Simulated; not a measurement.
# Sr2Ni2O4, r2SCAN +U: a self-consistent calculation at fixed positions

Program: an electronic-structure code (development build), plane waves with its own PAW datasets. The cell matches entry 2002309 of the Crystallography Open Database, at 1.047 times its volume per atom.

## Input

Lengths are in Å, energies in eV and positions fractional. Keys for the starting density, mixing and convergence are left out.

```yaml
crystal:
  lattice:
    - [1.81793298, 8.30634442, 0.0]
    - [1.81793298, -8.30634442, 0.0]
    - [0.0, 0.0, -3.9749833]
  atoms:
    - { symbol: Sr, position: [0.331, 0.669, 0.75] }
    - { symbol: Sr, position: [0.669, 0.331, 0.25] }
    - { symbol: Ni, position: [0.061, 0.939, 0.75], spin: 2.0 }
    - { symbol: Ni, position: [0.939, 0.061, 0.25], spin: 2.0 }
    - { symbol: O, position: [0.945, 0.055, 0.75] }
    - { symbol: O, position: [0.055, 0.945, 0.25] }
    - { symbol: O, position: [0.181, 0.819, 0.75] }
    - { symbol: O, position: [0.819, 0.181, 0.25] }
kpoints:
  mp_grid: { grid: [5, 5, 5], shift: [0.5, 0.5, 0.5] }
magnetization:
  spin_polarized: true
scf:
  occupations: { method: cold, width: 0.0208 }
hamiltonian:
  pseudopotentials: { kind: paw }
  xc: r2scan
  hubbard:
    projectors: all-electron-ortho-atomic
    sites: [{ species: Ni, l: d, u_eff: 5.47 }]
basis:
  ecutwfc: 500
```

## Result

- Free energy: -21078.2698 eV per cell, -2634.7837 eV per atom (its zero depends on the PAW datasets)
- Energy extrapolated to zero smearing: -21078.2698 eV per cell
- Valence electrons: 80
- k-points at the start of the run: 27
- Spin: collinear
- Total spin moment of the cell: about 4.0 μB

Electrons near each atom are the smooth valence density's integral over a sphere (radii in Å: Sr 1.40, Ni 1.38, O 0.95). The spheres may overlap, only waves up to 11 Å⁻¹ are summed, and the values aren't ionic charges. The spin moments are the program's own, from other spheres that don't overlap.

| Atom | Electrons | Spin moment, μB |
|---|---|---|
| Sr 1 | 8.10 | 0.00 |
| Sr 2 | 8.10 | 0.00 |
| Ni 3 | 17.70 | 1.69 |
| Ni 4 | 17.70 | 1.69 |
| O 5 | 5.75 | 0.13 |
| O 6 | 5.75 | 0.13 |
| O 7 | 5.66 | 0.07 |
| O 8 | 5.66 | 0.07 |

Long-wave Fourier components of the smooth valence density, as its integral over the cell times exp(-iG·r), in electrons:

| h k l | d, Å | Re | Im |
|---|---|---|---|
| 1 -1 0 | 8.306 | 16.9 | 0.00 |
| 2 -2 0 | 4.153 | -4.30 | 0.00 |
| 1 -1 1 | 3.586 | 11.6 | 0.00 |
| 1 -1 -1 | 3.586 | -11.6 | 0.00 |
| 0 1 0 | 3.552 | 34.9 | 0.00 |
| 1 0 0 | 3.552 | 34.9 | 0.00 |
| 1 -2 0 | 3.039 | 16.2 | 0.00 |
| 2 -1 0 | 3.039 | 16.2 | 0.00 |
| 2 -2 1 | 2.872 | 16.5 | 0.00 |
| 2 -2 -1 | 2.872 | -16.5 | 0.00 |
| 3 -3 0 | 2.769 | -5.48 | 0.00 |
| 0 1 1 | 2.648 | -21.1 | 0.00 |
| 0 1 -1 | 2.648 | 21.1 | 0.00 |
| 1 0 1 | 2.648 | 21.1 | 0.00 |

This state isn't known to be the ground state.
